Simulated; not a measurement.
# SrHfO3, a composed functional: a self-consistent calculation at fixed positions

Program: an electronic-structure code (development build), plane waves with its own PAW datasets. The cell is a known structure type with other elements put in, at an estimated volume, with no exact symmetry. It was generated, and needn't be a real material.

## Input

Lengths are in Å, energies in eV and positions fractional. Keys for the starting density, mixing and convergence are left out.

```yaml
crystal:
  lattice:
    - [4.05644499, 0.00402544, 0.07204499]
    - [0.00402544, 4.0720585, -0.03941956]
    - [0.07204499, -0.03941956, 4.05487982]
  atoms:
    - { symbol: Sr, position: [0.9776, 0.022712, 0.93113] }
    - { symbol: Hf, position: [0.535847, 0.470028, 0.475122] }
    - { symbol: O, position: [0.484202, 0.480482, 0.013756] }
    - { symbol: O, position: [0.031447, 0.499963, 0.500935] }
    - { symbol: O, position: [0.469314, 0.01722, 0.51267] }
kpoints:
  mp_grid: { grid: [5, 5, 5], shift: [0.0, 0.5, 0.0] }
magnetization:
  spin_polarized: false
scf:
  occupations: { method: cold, width: 0.2084 }
  lower_state_search: "off"
hamiltonian:
  pseudopotentials: { kind: paw }
  xc: { exchange: slater, correlation: pbe }
basis:
  ecutwfc: 420
```

## Result

- Free energy: -20445.3255 eV per cell, -4089.0651 eV per atom (its zero depends on the PAW datasets)
- Energy extrapolated to zero smearing: -20445.3255 eV per cell
- Valence electrons: 54
- k-points at the start of the run: 63
- Spin: not polarised

Electrons near each atom are the smooth valence density's integral over a sphere (radii in Å: Sr 1.40, Hf 1.40, O 0.95). The spheres may overlap, only waves up to 11 Å⁻¹ are summed, and the values aren't ionic charges.

| Atom | Electrons |
|---|---|
| Sr 1 | 8.04 |
| Hf 2 | 25.08 |
| O 3 | 5.73 |
| O 4 | 5.70 |
| O 5 | 5.74 |

Long-wave Fourier components of the smooth valence density, as the integral over the cell of the density times exp(-iG·r), in electrons:

| h k l | d, Å | Re | Im |
|---|---|---|---|
| 0 1 0 | 4.072 | -19.1 | -5.93 |
| 1 0 0 | 4.054 | -18.9 | 2.87 |
| 0 0 1 | 4.052 | -19.7 | -0.54 |
| 1 0 1 | 2.919 | 16.4 | 2.60 |
| 0 1 -1 | 2.901 | 16.4 | -2.64 |
| 1 1 0 | 2.877 | 16.9 | 0.82 |
| 1 -1 0 | 2.869 | 15.6 | -6.14 |
| 0 1 1 | 2.845 | 15.7 | 7.57 |
| 1 0 -1 | 2.817 | 15.3 | -6.29 |
| 1 -1 1 | 2.386 | -0.66 | 5.56 |
| 1 1 1 | 2.358 | -0.50 | -0.61 |
| 1 1 -1 | 2.333 | -0.56 | 2.43 |
| 1 -1 -1 | 2.300 | 1.54 | 8.09 |
| 0 2 0 | 2.036 | 22.9 | 3.96 |

This state isn't known to be the ground state.
